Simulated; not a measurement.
# Os2HgS4, a composed functional: a self-consistent calculation at fixed positions

Program: an electronic-structure code (development build), plane waves with its own PAW datasets. The cell is a known structure type with other elements put in, at an estimated volume. It was generated, and needn't be a real material.

## Input

Lengths are in Å, energies in eV and positions fractional. Keys for the starting density, mixing and convergence are left out.

```yaml
crystal:
  lattice:
    - [0.0, 5.47919, 0.0]
    - [5.47919, 0.0, 0.0]
    - [2.739595, 2.739595, -5.121765]
  atoms:
    - { symbol: Os, position: [0.5, 0.5, 0.0] }
    - { symbol: Hg, position: [0.0, 0.0, 0.0] }
    - { symbol: Os, position: [0.75, 0.25, 0.5] }
    - { symbol: S, position: [0.397, 0.417, 0.726] }
    - { symbol: S, position: [0.583, 0.123, 0.274] }
    - { symbol: S, position: [0.877, 0.857, 0.726] }
    - { symbol: S, position: [0.143, 0.603, 0.274] }
kpoints:
  mp_grid: { grid: [2, 2, 2], shift: [0, 0, 0] }
magnetization:
  spin_polarized: false
scf:
  occupations: { method: cold, width: 0.1184 }
hamiltonian:
  pseudopotentials: { kind: paw }
  xc: { exchange: pbe, correlation: pbe, exx: { coeff: 0.066 } }
basis:
  ecutwfc: 420
```

## Result

The hybrid ran on the mesh above. Its free energy and density were then corrected to a 4×4×4 mesh, by adding the change that a PBE run showed between the two meshes.

- Free energy: -40189.3287 eV per cell, -5741.3327 eV per atom (its zero depends on the PAW datasets)
- Valence electrons: 76
- k-points at the start of the run: 4
- Spin: not polarised

Electrons near each atom are the smooth valence density's integral over a sphere (radii in Å: Os 1.40, Hg 1.40, S 1.32). The spheres may overlap, only waves up to 11 Å⁻¹ are summed, and the values aren't ionic charges.

| Atom | Electrons |
|---|---|
| Os 1 | 15.06 |
| Hg 2 | 18.66 |
| Os 3 | 14.88 |
| S 4 | 5.51 |
| S 5 | 5.51 |
| S 6 | 5.51 |
| S 7 | 5.51 |

Long-wave Fourier components of the smooth valence density, as its integral over the cell times exp(-iG·r), in electrons:

| h k l | d, Å | Re | Im |
|---|---|---|---|
| 0 0 1 | 5.122 | 14.0 | 0.00 |
| 0 1 0 | 4.831 | 2.34 | -11.7 |
| 1 0 0 | 4.831 | 2.34 | 11.7 |
| 0 1 1 | 4.831 | 2.34 | 11.7 |
| 1 0 1 | 4.831 | 2.34 | -11.7 |
| 1 1 1 | 3.874 | 14.9 | 0.00 |
| 1 -1 0 | 3.874 | 14.9 | 0.00 |
| 1 1 0 | 3.090 | 31.4 | 10.5 |
| 1 1 2 | 3.090 | 31.4 | -10.5 |
| 1 -1 1 | 3.090 | 31.4 | 10.5 |
| 1 -1 -1 | 3.090 | 31.4 | -10.5 |
| 0 1 -1 | 2.898 | 4.43 | 8.96 |
| 1 0 -1 | 2.898 | 4.43 | -8.96 |
| 0 1 2 | 2.898 | 4.43 | -8.96 |

This state isn't known to be the ground state.
